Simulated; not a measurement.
# Co10Tb2, PBE: a self-consistent calculation at fixed positions

Program: an electronic-structure code (development build), plane waves with its own PAW datasets. The cell is a slab in vacuum. It was generated, and needn't be a real material.

## Input

Lengths are in Å, energies in eV and positions fractional. Keys for the starting density, mixing and convergence are left out.

```yaml
crystal:
  lattice:
    - [5.014853, 0.0, 0.0]
    - [-0.000143, -4.034969, 0.0]
    - [0.0, 0.0, 16.135624]
  atoms:
    - { symbol: Co, position: [0.081229, 0.029534, 0.138055] }
    - { symbol: Co, position: [0.566448, 0.015418, 0.400101] }
    - { symbol: Co, position: [0.576325, 0.008253, 0.0435] }
    - { symbol: Co, position: [0.093058, 0.004891, 0.310796] }
    - { symbol: Co, position: [0.074208, 0.494873, 0.225271] }
    - { symbol: Co, position: [0.569445, 0.493307, 0.486585] }
    - { symbol: Co, position: [0.35774, 0.488237, 0.09213] }
    - { symbol: Co, position: [0.810102, 0.496383, 0.3548] }
    - { symbol: Co, position: [0.828081, 0.48563, 0.092694] }
    - { symbol: Co, position: [0.353505, 0.502437, 0.363558] }
    - { symbol: Tb, position: [0.565959, 0.022198, 0.224733] }
    - { symbol: Tb, position: [0.062026, 0.009911, 0.492722] }
kpoints:
  mp_grid: { grid: [4, 5, 1], shift: [0.0, 0.0, 0.0] }
magnetization:
  spin_polarized: false
scf:
  occupations: { method: fermi_dirac }
  lower_state_search: "off"
hamiltonian:
  pseudopotentials: { kind: paw }
  xc: pbe
basis:
  ecutwfc: 420
```

## Result

- Free energy: -71132.2385 eV per cell, -5927.6865 eV per atom (its zero depends on the PAW datasets)
- Energy extrapolated to zero smearing: -71130.9516 eV per cell
- Valence electrons: 208
- k-points at the start of the run: 11
- Spin: not polarised

Electrons near each atom are the smooth valence density's integral over a sphere (radii in Å: Co 1.39, Tb 1.40). The spheres may overlap, only waves up to 11 Å⁻¹ are summed, and the values aren't ionic charges.

| Atom | Electrons |
|---|---|
| Co 1 | 16.67 |
| Co 2 | 16.87 |
| Co 3 | 16.34 |
| Co 4 | 16.74 |
| Co 5 | 16.82 |
| Co 6 | 16.56 |
| Co 7 | 16.63 |
| Co 8 | 16.83 |
| Co 9 | 16.63 |
| Co 10 | 16.94 |
| Tb 11 | 16.92 |
| Tb 12 | 16.82 |

Long-wave Fourier components of the smooth valence density, as its integral over the cell times exp(-iG·r), in electrons:

| h k l | d, Å | Re | Im |
|---|---|---|---|
| 0 0 1 | 16.136 | -15.7 | -124 |
| 0 0 2 | 8.068 | 12.4 | -1.69 |
| 0 0 3 | 5.378 | -7.03 | -50.3 |
| 1 0 0 | 5.015 | -7.52 | 0.92 |
| 1 0 1 | 4.789 | -3.06 | -5.25 |
| 1 0 -1 | 4.789 | 7.49 | 5.09 |
| 1 0 2 | 4.259 | -30.7 | 2.36 |
| 1 0 -2 | 4.259 | -21.9 | 26.6 |
| 0 1 0 | 4.035 | -0.81 | -11.6 |
| 0 0 4 | 4.034 | -13.2 | -21.4 |
| 0 1 1 | 3.914 | -6.74 | 0.44 |
| 0 1 -1 | 3.914 | 7.70 | -4.32 |
| 1 0 3 | 3.668 | -2.38 | 32.4 |
| 1 0 -3 | 3.668 | -25.8 | -19.0 |

This state isn't known to be the ground state.
